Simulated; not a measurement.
# Sn2F6, PBE: a self-consistent calculation at fixed positions

Program: an electronic-structure code (development build), plane waves with its own PAW datasets. The cell is a known structure type with other elements put in, then strained and with its atoms displaced. It was generated, and needn't be a real material.

## Input

Lengths are in Å, energies in eV and positions fractional. Keys for the starting density, mixing and convergence are left out.

```yaml
crystal:
  lattice:
    - [2.37367, 3.585237, 0.107735]
    - [2.376555, -3.587151, -0.057382]
    - [-0.07385, -0.16069, -7.2406]
  atoms:
    - { symbol: Sn, position: [0.196351, 0.778789, 0.730781] }
    - { symbol: Sn, position: [0.793278, 0.214828, 0.254091] }
    - { symbol: F, position: [0.614312, 0.679339, 0.760708] }
    - { symbol: F, position: [0.706202, 0.652939, 0.255419] }
    - { symbol: F, position: [0.068073, 0.47882, 0.904519] }
    - { symbol: F, position: [0.048462, 0.435986, 0.573801] }
    - { symbol: F, position: [0.480943, 0.074625, 0.06534] }
    - { symbol: F, position: [0.441021, 0.047192, 0.417229] }
kpoints:
  mp_grid: { grid: [5, 5, 3], shift: [0.0, 0.0, 0.5] }
magnetization:
  spin_polarized: false
scf:
  occupations: { method: fermi_dirac }
  lower_state_search: "off"
hamiltonian:
  pseudopotentials: { kind: paw }
  xc: pbe
basis:
  ecutwfc: 420
```

## Result

- Free energy: -16896.2480 eV per cell, -2112.0310 eV per atom (its zero depends on the PAW datasets)
- Energy extrapolated to zero smearing: -16896.1838 eV per cell
- Valence electrons: 70
- k-points at the start of the run: 38
- Spin: not polarised

Electrons near each atom are the smooth valence density's integral over a sphere (radii in Å: Sn 1.40, F 0.96). The spheres may overlap, only waves up to 11 Å⁻¹ are summed, and the values aren't ionic charges.

| Atom | Electrons |
|---|---|
| Sn 1 | 13.30 |
| Sn 2 | 12.79 |
| F 3 | 6.71 |
| F 4 | 6.69 |
| F 5 | 6.86 |
| F 6 | 6.82 |
| F 7 | 6.79 |
| F 8 | 6.76 |

Long-wave Fourier components of the smooth valence density, as its integral over the cell times exp(-iG·r), in electrons:

| h k l | d, Å | Re | Im |
|---|---|---|---|
| 0 0 1 | 7.234 | -1.66 | 0.68 |
| 0 1 0 | 3.962 | -2.69 | 2.82 |
| 1 0 0 | 3.956 | -0.89 | 2.74 |
| 0 0 2 | 3.617 | -17.1 | 1.05 |
| 1 -1 0 | 3.583 | -24.0 | 0.26 |
| 1 0 -1 | 3.535 | -21.6 | -6.61 |
| 0 1 1 | 3.486 | -18.8 | -10.2 |
| 0 1 -1 | 3.464 | 18.0 | 9.86 |
| 1 0 1 | 3.411 | 17.5 | 9.78 |
| 1 -1 -1 | 3.270 | 2.89 | 0.53 |
| 1 -1 1 | 3.155 | -1.58 | -0.55 |
| 1 0 -2 | 2.728 | 0.40 | -10.7 |
| 0 1 2 | 2.681 | 2.85 | -13.3 |
| 0 1 -2 | 2.661 | 3.19 | -11.5 |

This state isn't known to be the ground state.
